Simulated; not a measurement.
# Gd2NiO5Ba, a composed functional +U: a self-consistent calculation at fixed positions

Program: an electronic-structure code (development build), plane waves with its own PAW datasets. The cell matches entry 1547144 of the Crystallography Open Database, at 1.017 times its volume per atom.

## Input

Lengths are in Å, energies in eV and positions fractional. Keys for the starting density, mixing and convergence are left out.

```yaml
crystal:
  lattice:
    - [0.0, 5.870967, 0.0]
    - [3.808064, 0.0, 0.0]
    - [1.904032, 2.935483, -5.780672]
  atoms:
    - { symbol: Gd, position: [0.2028, 0.2028, 0.5944] }
    - { symbol: Gd, position: [0.7972, 0.7972, 0.4056] }
    - { symbol: Ni, position: [0.0, 0.5, 0.0] }
    - { symbol: O, position: [0.3876, 0.6469, 0.7062] }
    - { symbol: O, position: [0.9062, 0.6469, 0.7062] }
    - { symbol: O, position: [0.6124, 0.3531, 0.2938] }
    - { symbol: O, position: [0.0938, 0.3531, 0.2938] }
    - { symbol: O, position: [0.0, 0.0, 0.0] }
    - { symbol: Ba, position: [0.5, 0.0, 0.0] }
kpoints:
  mp_grid: { grid: [4, 5, 3], shift: [0.5, 0.5, 0.0] }
magnetization:
  spin_polarized: false
scf:
  occupations: { method: fermi_dirac }
hamiltonian:
  pseudopotentials: { kind: paw }
  xc: { exchange: r2scan, correlation: pbesol }
  hubbard:
    projectors: atomic
    sites:
      - { species: Gd, l: f, u: 5.19, j: 0.54 }
      - { species: Ni, l: d, u: 6.99, j: 0.99 }
basis:
  ecutwfc: 500
```

## Result

- Free energy: -33381.2874 eV per cell, -3709.0319 eV per atom (its zero depends on the PAW datasets)
- Energy extrapolated to zero smearing: -33381.1398 eV per cell
- Valence electrons: 94
- k-points at the start of the run: 30 (the crystal's symmetry wasn't imposed)
- Spin: not polarised

Electrons near each atom are the smooth valence density's integral over a sphere (radii in Å: Gd 1.40, Ni 1.38, O 0.95, Ba 1.40). The spheres may overlap, only waves up to 11 Å⁻¹ are summed, and the values aren't ionic charges.

| Atom | Electrons |
|---|---|
| Gd 1 | 15.89 |
| Gd 2 | 15.89 |
| Ni 3 | 17.86 |
| O 4 | 5.69 |
| O 5 | 5.69 |
| O 6 | 5.69 |
| O 7 | 5.69 |
| O 8 | 5.79 |
| Ba 9 | 7.33 |

Eigenvalues of the Hubbard occupation matrices (for one spin):

- Gd 1 4f: 0.01 0.01 0.01 0.66 1.00 1.00 1.00
- Gd 2 4f: 0.01 0.01 0.01 0.66 1.00 1.00 1.00
- Ni 3 3d: 0.49 0.86 0.99 1.00 1.00

Long-wave Fourier components of the smooth valence density, as its integral over the cell times exp(-iG·r), in electrons:

| h k l | d, Å | Re | Im |
|---|---|---|---|
| 0 0 1 | 5.781 | -1.92 | 0.00 |
| 1 0 0 | 5.235 | 24.4 | 0.00 |
| 1 0 1 | 5.235 | 24.4 | 0.00 |
| 0 1 0 | 3.617 | -10.2 | 0.00 |
| 0 1 1 | 3.617 | -10.2 | 0.00 |
| 1 0 -1 | 3.222 | -3.61 | 0.00 |
| 1 0 2 | 3.222 | -3.60 | 0.00 |
| 1 1 1 | 3.195 | 8.19 | 0.00 |
| 1 -1 0 | 3.195 | 8.19 | 0.00 |
| 2 0 1 | 2.936 | 23.7 | 0.00 |
| 0 0 2 | 2.890 | 13.3 | 0.00 |
| 1 1 0 | 2.796 | -27.9 | 0.00 |
| 1 -1 -1 | 2.796 | -27.9 | 0.00 |
| 1 1 2 | 2.796 | -27.9 | 0.00 |

This state isn't known to be the ground state.
